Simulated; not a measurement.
# Bi2O4Cl2Sr2, PBE: a self-consistent calculation at fixed positions

Program: an electronic-structure code (development build), plane waves with its own PAW datasets. The cell is a known structure type with other elements put in, at an estimated volume. It was generated, and needn't be a real material.

## Input

Lengths are in Å, energies in eV and positions fractional. Keys for the starting density, mixing and convergence are left out.

```yaml
crystal:
  lattice:
    - [5.6357, 0.0, 0.0]
    - [2.81785, -6.265657, 0.0]
    - [0.0, 0.0, -5.516881]
  atoms:
    - { symbol: Bi, position: [0.0796, 0.8408, 0.75] }
    - { symbol: Bi, position: [0.9204, 0.1592, 0.25] }
    - { symbol: O, position: [0.247, 0.0, 0.0] }
    - { symbol: O, position: [0.753, 0.0, 0.5] }
    - { symbol: O, position: [0.753, 0.0, 0.0] }
    - { symbol: O, position: [0.247, 0.0, 0.5] }
    - { symbol: Cl, position: [0.7456, 0.5088, 0.75] }
    - { symbol: Cl, position: [0.2544, 0.4912, 0.25] }
    - { symbol: Sr, position: [0.3943, 0.2114, 0.75] }
    - { symbol: Sr, position: [0.6057, 0.7886, 0.25] }
kpoints:
  mp_grid: { grid: [4, 3, 3], shift: [0.0, 0.0, 0.0] }
magnetization:
  spin_polarized: false
scf:
  occupations: { method: fermi_dirac }
  lower_state_search: "off"
hamiltonian:
  pseudopotentials: { kind: paw }
  xc: pbe
basis:
  ecutwfc: 420
```

## Result

- Free energy: -36320.1205 eV per cell, -3632.0121 eV per atom (its zero depends on the PAW datasets)
- Energy extrapolated to zero smearing: -36320.1205 eV per cell
- Valence electrons: 88
- k-points at the start of the run: 14
- Spin: not polarised

Electrons near each atom are the smooth valence density's integral over a sphere (radii in Å: Bi 1.40, O 0.95, Cl 1.28, Sr 1.40). The spheres may overlap, only waves up to 11 Å⁻¹ are summed, and the values aren't ionic charges.

| Atom | Electrons |
|---|---|
| Bi 1 | 12.85 |
| Bi 2 | 12.85 |
| O 3 | 5.71 |
| O 4 | 5.71 |
| O 5 | 5.71 |
| O 6 | 5.71 |
| Cl 7 | 6.21 |
| Cl 8 | 6.21 |
| Sr 9 | 8.17 |
| Sr 10 | 8.17 |

Long-wave Fourier components of the smooth valence density, as its integral over the cell times exp(-iG·r), in electrons:

| h k l | d, Å | Re | Im |
|---|---|---|---|
| 0 1 0 | 6.266 | 28.1 | 0.00 |
| 1 0 0 | 5.140 | 8.80 | 0.00 |
| 1 1 0 | 5.140 | 8.80 | 0.00 |
| 0 1 1 | 4.141 | -5.50 | 0.00 |
| 0 1 -1 | 4.141 | 5.50 | 0.00 |
| 1 0 1 | 3.761 | 7.26 | 0.00 |
| 1 0 -1 | 3.761 | -7.26 | 0.00 |
| 1 1 1 | 3.761 | -7.26 | 0.00 |
| 1 1 -1 | 3.761 | 7.26 | 0.00 |
| 1 2 0 | 3.356 | 6.34 | 0.00 |
| 1 -1 0 | 3.356 | 6.34 | 0.00 |
| 0 2 0 | 3.133 | 10.4 | 0.00 |
| 1 2 1 | 2.867 | -29.7 | 0.00 |
| 1 2 -1 | 2.867 | 29.7 | 0.00 |

This state isn't known to be the ground state.
